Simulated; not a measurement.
# P4Pd2Y2, r2SCAN: a self-consistent calculation at fixed positions

Program: an electronic-structure code (development build), plane waves with its own PAW datasets. The cell is a known structure type with other elements put in, at an estimated volume. It was generated, and needn't be a real material.

## Input

Lengths are in Å, energies in eV and positions fractional. Keys for the starting density, mixing and convergence are left out.

```yaml
crystal:
  lattice:
    - [2.692983, 2.722056, 0.0]
    - [2.692983, -2.722056, 0.0]
    - [0.0, 0.0, -9.869608]
  atoms:
    - { symbol: P, position: [0.25, 0.25, 0.0] }
    - { symbol: P, position: [0.75, 0.75, 0.0] }
    - { symbol: Pd, position: [0.25, 0.25, 0.5] }
    - { symbol: Pd, position: [0.75, 0.75, 0.5] }
    - { symbol: "Y", position: [0.25, 0.75, 0.76584] }
    - { symbol: "Y", position: [0.75, 0.25, 0.23416] }
    - { symbol: P, position: [0.25, 0.75, 0.3414] }
    - { symbol: P, position: [0.75, 0.25, 0.6586] }
kpoints:
  mp_grid: { grid: [5, 5, 2], shift: [0.5, 0.5, 0.5] }
magnetization:
  spin_polarized: false
scf:
  occupations: { method: fermi_dirac }
  lower_state_search: "off"
hamiltonian:
  pseudopotentials: { kind: paw }
  xc: r2scan
basis:
  ecutwfc: 500
```

## Result

- Free energy: -24735.3902 eV per cell, -3091.9238 eV per atom (its zero depends on the PAW datasets)
- Energy extrapolated to zero smearing: -24735.3005 eV per cell
- Valence electrons: 78
- k-points at the start of the run: 9
- Spin: not polarised

Electrons near each atom are the smooth valence density's integral over a sphere (radii in Å: P 1.39, Pd 1.40, Y 1.40). The spheres may overlap, only waves up to 11 Å⁻¹ are summed, and the values aren't ionic charges.

| Atom | Electrons |
|---|---|
| P 1 | 4.36 |
| P 2 | 4.36 |
| Pd 3 | 17.64 |
| Pd 4 | 17.64 |
| Y 5 | 8.87 |
| Y 6 | 8.87 |
| P 7 | 4.82 |
| P 8 | 4.82 |

Long-wave Fourier components of the smooth valence density, as its integral over the cell times exp(-iG·r), in electrons:

| h k l | d, Å | Re | Im |
|---|---|---|---|
| 0 0 1 | 9.870 | -28.2 | 0.00 |
| 0 0 2 | 4.935 | 18.7 | 0.00 |
| 0 1 1 | 3.570 | -8.28 | 0.00 |
| 0 1 -1 | 3.570 | 8.28 | 0.00 |
| 1 0 1 | 3.570 | 8.28 | 0.00 |
| 1 0 -1 | 3.570 | -8.28 | 0.00 |
| 0 0 3 | 3.290 | -20.0 | 0.00 |
| 0 1 2 | 3.025 | -5.34 | 0.00 |
| 0 1 -2 | 3.025 | 5.34 | 0.00 |
| 1 0 2 | 3.025 | 5.34 | 0.00 |
| 1 0 -2 | 3.025 | -5.34 | 0.00 |
| 1 -1 0 | 2.722 | 12.2 | 0.00 |
| 1 1 0 | 2.693 | -12.2 | 0.00 |
| 1 -1 1 | 2.624 | -17.8 | 0.00 |

This state isn't known to be the ground state.
